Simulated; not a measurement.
# Bi2As2Sr, HSE06: a self-consistent calculation at fixed positions

Program: an electronic-structure code (development build), plane waves with its own PAW datasets. The cell is a known structure type with other elements put in, then strained and with its atoms displaced. It was generated, and needn't be a real material.

## Input

Lengths are in Å, energies in eV and positions fractional. Keys for the starting density, mixing and convergence are left out.

```yaml
crystal:
  lattice:
    - [2.276405, 3.895419, -0.058817]
    - [-2.146532, 3.820437, -0.014263]
    - [-0.137712, -2.661368, 9.177634]
  atoms:
    - { symbol: Bi, position: [0.001624, 0.027095, 0.998996] }
    - { symbol: Bi, position: [0.464847, 0.647607, 0.753045] }
    - { symbol: As, position: [0.488993, 0.365712, 0.131329] }
    - { symbol: As, position: [0.183989, 0.151616, 0.600124] }
    - { symbol: Sr, position: [0.832015, 0.724999, 0.353585] }
kpoints:
  mp_grid: { grid: [3, 4, 1], shift: [0, 0, 0] }
magnetization:
  spin_polarized: false
scf:
  occupations: { method: fermi_dirac, width: 0.0235 }
hamiltonian:
  pseudopotentials: { kind: paw }
  xc: hse06
basis:
  ecutwfc: 420
```

## Result

The hybrid ran on the mesh above. Its free energy and density were then corrected to a 5×5×2 mesh, by adding the change that a PBE run showed between the two meshes.

- Free energy: -38062.5384 eV per cell, -7612.5077 eV per atom (its zero depends on the PAW datasets)
- Valence electrons: 70
- k-points at the start of the run: 7
- Spin: not polarised

Electrons near each atom are the smooth valence density's integral over a sphere (radii in Å: Bi 1.40, As 1.40, Sr 1.40). The spheres may overlap, only waves up to 11 Å⁻¹ are summed, and the values aren't ionic charges.

| Atom | Electrons |
|---|---|
| Bi 1 | 12.85 |
| Bi 2 | 12.81 |
| As 3 | 14.12 |
| As 4 | 14.03 |
| Sr 5 | 7.98 |

Long-wave Fourier components of the smooth valence density, as its integral over the cell times exp(-iG·r), in electrons:

| h k l | d, Å | Re | Im |
|---|---|---|---|
| 0 0 1 | 9.151 | 6.83 | 4.74 |
| 0 0 2 | 4.575 | 1.07 | -17.3 |
| 1 0 0 | 3.839 | -3.75 | -8.49 |
| 1 1 -1 | 3.828 | 2.12 | 7.97 |
| 1 0 -1 | 3.771 | -15.5 | 5.21 |
| 0 1 0 | 3.749 | 1.84 | -6.17 |
| 1 1 0 | 3.694 | 12.5 | -6.76 |
| 0 1 -1 | 3.638 | 3.23 | -7.54 |
| 1 1 -2 | 3.389 | 2.88 | 5.76 |
| 1 0 1 | 3.347 | 7.02 | 4.60 |
| 0 1 1 | 3.323 | -4.63 | 1.63 |
| 1 0 -2 | 3.216 | 32.1 | -11.0 |
| 1 1 1 | 3.128 | 37.2 | 12.2 |
| 0 1 -2 | 3.103 | 36.0 | -11.4 |

This state isn't known to be the ground state.
